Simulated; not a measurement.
# K4NiF12Na2, a composed functional +U: a self-consistent calculation at fixed positions

Program: an electronic-structure code (development build), plane waves with its own PAW datasets. The cell is a crystal's, with a point defect. It was generated, and needn't be a real material.

## Input

Lengths are in Å, energies in eV and positions fractional. Keys for the starting density, mixing and convergence are left out.

```yaml
crystal:
  lattice:
    - [-8.234832, 4.091329, 4.132819]
    - [4.121355, -0.001134, 4.141831]
    - [4.124813, 4.110715, -0.004592]
  atoms:
    - { symbol: K, position: [0.154566, 0.380389, 0.35757] }
    - { symbol: K, position: [0.65179, 0.899433, 0.86761] }
    - { symbol: K, position: [0.371279, 0.104635, 0.154403] }
    - { symbol: K, position: [0.860679, 0.639568, 0.604247] }
    - { symbol: Ni, position: [0.015725, 0.002274, 0.000275] }
    - { symbol: F, position: [0.381993, 0.616544, 0.650443] }
    - { symbol: F, position: [0.893087, 0.086191, 0.12597] }
    - { symbol: F, position: [0.127961, 0.896807, 0.32796] }
    - { symbol: F, position: [0.613326, 0.383116, 0.836078] }
    - { symbol: F, position: [0.106208, 0.861395, 0.883072] }
    - { symbol: F, position: [0.623953, 0.407246, 0.38838] }
    - { symbol: F, position: [0.390411, 0.588878, 0.202952] }
    - { symbol: F, position: [0.879031, 0.102878, 0.691464] }
    - { symbol: F, position: [0.120467, 0.334118, 0.887879] }
    - { symbol: F, position: [0.624646, 0.900609, 0.346859] }
    - { symbol: F, position: [0.382479, 0.171249, 0.614174] }
    - { symbol: F, position: [0.873745, 0.617736, 0.137045] }
    - { symbol: Na, position: [0.245483, 0.748603, 0.745244] }
    - { symbol: Na, position: [0.751996, 0.220082, 0.263254] }
kpoints:
  mp_grid: { grid: [2, 4, 4], shift: [0.5, 0.5, 0.5] }
magnetization:
  spin_polarized: false
scf:
  occupations: { method: gaussian, width: 0.0687 }
  lower_state_search: "off"
hamiltonian:
  pseudopotentials: { kind: paw }
  xc: { exchange: r2scan, correlation: pbe }
  hubbard:
    projectors: all-electron-ortho-atomic
    sites: [{ species: Ni, l: d, u_eff: 1.55 }]
basis:
  ecutwfc: 500
```

## Result

- Free energy: -24714.0778 eV per cell, -1300.7409 eV per atom (its zero depends on the PAW datasets)
- Energy extrapolated to zero smearing: -24714.0365 eV per cell
- Valence electrons: 156
- k-points at the start of the run: 16
- Spin: not polarised

Electrons near each atom are the smooth valence density's integral over a sphere (radii in Å: K 1.40, Ni 1.38, F 0.96, Na 1.40). The spheres may overlap, only waves up to 11 Å⁻¹ are summed, and the values aren't ionic charges.

| Atom | Electrons |
|---|---|
| K 1 | 7.85 |
| K 2 | 7.83 |
| K 3 | 7.82 |
| K 4 | 7.83 |
| Ni 5 | 18.67 |
| F 6 | 6.59 |
| F 7 | 6.71 |
| F 8 | 6.75 |
| F 9 | 6.53 |
| F 10 | 6.74 |
| F 11 | 6.55 |
| F 12 | 6.54 |
| F 13 | 6.73 |
| F 14 | 6.74 |
| F 15 | 6.65 |
| F 16 | 6.56 |
| F 17 | 6.67 |
| Na 18 | 8.56 |
| Na 19 | 8.85 |

Eigenvalues of the Hubbard occupation matrices (for one spin):

- Ni 5 3d: 0.43 0.54 1.00 1.00 1.00

Long-wave Fourier components of the smooth valence density, as its integral over the cell times exp(-iG·r), in electrons:

| h k l | d, Å | Re | Im |
|---|---|---|---|
| 1 0 0 | 9.502 | 16.5 | -0.81 |
| 0 1 0 | 4.991 | 18.3 | -1.23 |
| 1 -1 -1 | 4.972 | 15.6 | 1.13 |
| 0 0 1 | 4.964 | 14.4 | -3.13 |
| 1 0 -1 | 4.767 | 14.1 | -1.57 |
| 1 -1 0 | 4.762 | 12.7 | -0.48 |
| 0 1 1 | 4.760 | 11.3 | -1.81 |
| 2 0 0 | 4.751 | 0.33 | -2.56 |
| 1 1 0 | 4.141 | 29.7 | 4.90 |
| 2 -1 -1 | 4.120 | 30.5 | -0.68 |
| 1 0 1 | 4.106 | 31.4 | 0.00 |
| 2 0 -1 | 3.791 | 17.5 | -6.92 |
| 1 1 1 | 3.780 | 12.8 | 1.83 |
| 2 -1 0 | 3.774 | 14.5 | -3.57 |

This state isn't known to be the ground state.
